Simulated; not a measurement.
# S8Cs2Mn4Cu2, PBE +U: a self-consistent calculation at fixed positions

Program: an electronic-structure code (development build), plane waves with its own PAW datasets. The cell is a known structure type with other elements put in, at an estimated volume. It was generated, and needn't be a real material.

## Input

Lengths are in Å, energies in eV and positions fractional. Keys for the starting density, mixing and convergence are left out.

```yaml
crystal:
  lattice:
    - [3.782723, 0.0, 0.0]
    - [1.891362, -6.599566, 0.0]
    - [0.0, 0.0, -13.52976]
  atoms:
    - { symbol: S, position: [0.2542, 0.4916, 0.6383] }
    - { symbol: S, position: [0.7458, 0.5084, 0.1383] }
    - { symbol: Cs, position: [0.1073, 0.7854, 0.0] }
    - { symbol: Cs, position: [0.8927, 0.2146, 0.5] }
    - { symbol: S, position: [0.0059, 0.9882, 0.7649] }
    - { symbol: S, position: [0.9941, 0.0118, 0.2649] }
    - { symbol: S, position: [0.2576, 0.4848, 0.3566] }
    - { symbol: S, position: [0.7424, 0.5152, 0.8566] }
    - { symbol: Mn, position: [0.37843, 0.24314, 0.81339] }
    - { symbol: Mn, position: [0.62157, 0.75686, 0.31339] }
    - { symbol: Mn, position: [0.64671, 0.70658, 0.70381] }
    - { symbol: Mn, position: [0.35329, 0.29342, 0.20381] }
    - { symbol: S, position: [0.4147, 0.1706, 0.9883] }
    - { symbol: S, position: [0.5853, 0.8294, 0.4883] }
    - { symbol: Cu, position: [0.1556, 0.6888, 0.5101] }
    - { symbol: Cu, position: [0.8444, 0.3112, 0.0101] }
kpoints:
  mp_grid: { grid: [5, 3, 2], shift: [0.0, 0.0, 0.5] }
magnetization:
  spin_polarized: false
scf:
  occupations: { method: fermi_dirac }
  lower_state_search: "off"
hamiltonian:
  pseudopotentials: { kind: paw }
  xc: pbe
  hubbard:
    projectors: all-electron-ortho-atomic
    sites:
      - { species: Cu, l: d, u_eff: 6.3 }
      - { species: Mn, l: d, u_eff: 2.38 }
basis:
  ecutwfc: 420
```

## Result

- Free energy: -47392.6134 eV per cell, -2962.0383 eV per atom (its zero depends on the PAW datasets)
- Energy extrapolated to zero smearing: -47392.4642 eV per cell
- Valence electrons: 164
- k-points at the start of the run: 8
- Spin: not polarised

Electrons near each atom are the smooth valence density's integral over a sphere (radii in Å: S 1.32, Cs 1.40, Mn 1.40, Cu 1.40). The spheres may overlap, only waves up to 11 Å⁻¹ are summed, and the values aren't ionic charges.

| Atom | Electrons |
|---|---|
| S 1 | 5.36 |
| S 2 | 5.36 |
| Cs 3 | 6.76 |
| Cs 4 | 6.76 |
| S 5 | 5.17 |
| S 6 | 5.17 |
| S 7 | 5.26 |
| S 8 | 5.26 |
| Mn 9 | 13.97 |
| Mn 10 | 13.97 |
| Mn 11 | 13.98 |
| Mn 12 | 13.98 |
| S 13 | 5.56 |
| S 14 | 5.56 |
| Cu 15 | 19.19 |
| Cu 16 | 19.19 |

Eigenvalues of the Hubbard occupation matrices (for one spin):

- Mn 9 3d: 0.26 0.29 0.32 0.97 0.98
- Mn 10 3d: 0.26 0.29 0.32 0.97 0.98
- Mn 11 3d: 0.22 0.31 0.33 0.97 0.98
- Mn 12 3d: 0.22 0.31 0.33 0.97 0.98
- Cu 15 3d: 0.96 0.97 0.98 0.99 0.99
- Cu 16 3d: 0.96 0.97 0.98 0.99 0.99

Long-wave Fourier components of the smooth valence density, as its integral over the cell times exp(-iG·r), in electrons:

| h k l | d, Å | Re | Im |
|---|---|---|---|
| 0 0 2 | 6.765 | 3.46 | 3.43 |
| 0 1 0 | 6.600 | -21.8 | 0.00 |
| 0 1 1 | 5.931 | -2.53 | -45.0 |
| 0 1 -1 | 5.931 | 2.53 | -45.0 |
| 0 1 2 | 4.724 | -6.10 | 8.51 |
| 0 1 -2 | 4.724 | -6.10 | -8.51 |
| 0 1 3 | 3.724 | 2.12 | 10.7 |
| 0 1 -3 | 3.724 | -2.12 | 10.7 |
| 1 0 0 | 3.636 | -5.51 | 0.00 |
| 1 1 0 | 3.636 | -5.51 | 0.00 |
| 1 1 1 | 3.512 | 0.83 | -14.6 |
| 1 1 -1 | 3.512 | -0.83 | -14.6 |
| 1 0 1 | 3.512 | -0.83 | 14.6 |
| 1 0 -1 | 3.512 | 0.83 | 14.6 |

This state isn't known to be the ground state.
